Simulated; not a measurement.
# WV, r2SCAN: a self-consistent calculation at fixed positions

Program: an electronic-structure code (development build), plane waves with its own PAW datasets. The system is an isolated atom, molecule or cluster in a periodic box.

## Input

Lengths are in Å, energies in eV and positions fractional. Keys for the starting density, mixing and convergence are left out.

```yaml
crystal:
  lattice:
    - [13.697102, 0.0, 0.0]
    - [0.0, 11.094597, 0.0]
    - [0.0, 0.0, 12.621983]
  atoms:
    - { symbol: W, position: [0.351013125, 0.562033, 0.403216643], spin: 4.0 }
    - { symbol: V, position: [0.648986875, 0.437967, 0.596783357], spin: -3.0 }
kpoints:
  mp_grid: { grid: [1, 1, 1], shift: [0.0, 0.0, 0.0] }
magnetization:
  spin_polarized: true
scf:
  occupations: { method: fermi_dirac }
hamiltonian:
  pseudopotentials: { kind: paw }
  xc: r2scan
basis:
  ecutwfc: 500
```

## Result

- Free energy: -13301.8111 eV per cell, -6650.9055 eV per atom (its zero depends on the PAW datasets)
- Energy extrapolated to zero smearing: -13301.7959 eV per cell
- Valence electrons: 27
- k-points at the start of the run: 1
- Spin: collinear
- Total spin moment of the cell: about 1.0 μB

Electrons near each atom are the smooth valence density's integral over a sphere (radii in Å: W 1.40, V 1.40). The spheres may overlap, only waves up to 11 Å⁻¹ are summed, and the values aren't ionic charges. The spin moments are the program's own, from other spheres that don't overlap.

| Atom | Electrons | Spin moment, μB |
|---|---|---|
| W 1 | 12.08 | 5.60 |
| V 2 | 11.68 | -4.61 |

Long-wave Fourier components of the smooth valence density, as its integral over the cell times exp(-iG·r), in electrons:

| h k l | d, Å | Re | Im |
|---|---|---|---|
| 1 0 0 | 13.697 | -15.5 | -0.73 |
| 0 0 1 | 12.622 | -21.3 | -0.51 |
| 0 1 0 | 11.095 | -23.8 | 0.31 |
| 1 0 1 | 9.282 | 0.71 | 0.74 |
| 1 0 -1 | 9.282 | 23.8 | 0.25 |
| 1 1 0 | 8.621 | 21.3 | 0.34 |
| 1 -1 0 | 8.621 | 6.08 | 0.68 |
| 0 1 1 | 8.333 | 24.2 | 0.14 |
| 0 1 -1 | 8.333 | 13.5 | -0.56 |
| 1 1 1 | 7.119 | -9.78 | -0.45 |
| 1 1 -1 | 7.119 | -24.1 | 0.03 |
| 1 -1 1 | 7.119 | 8.50 | -0.52 |
| 1 -1 -1 | 7.119 | -18.1 | -0.36 |
| 2 0 0 | 6.849 | -7.04 | 0.48 |

This state isn't known to be the ground state.
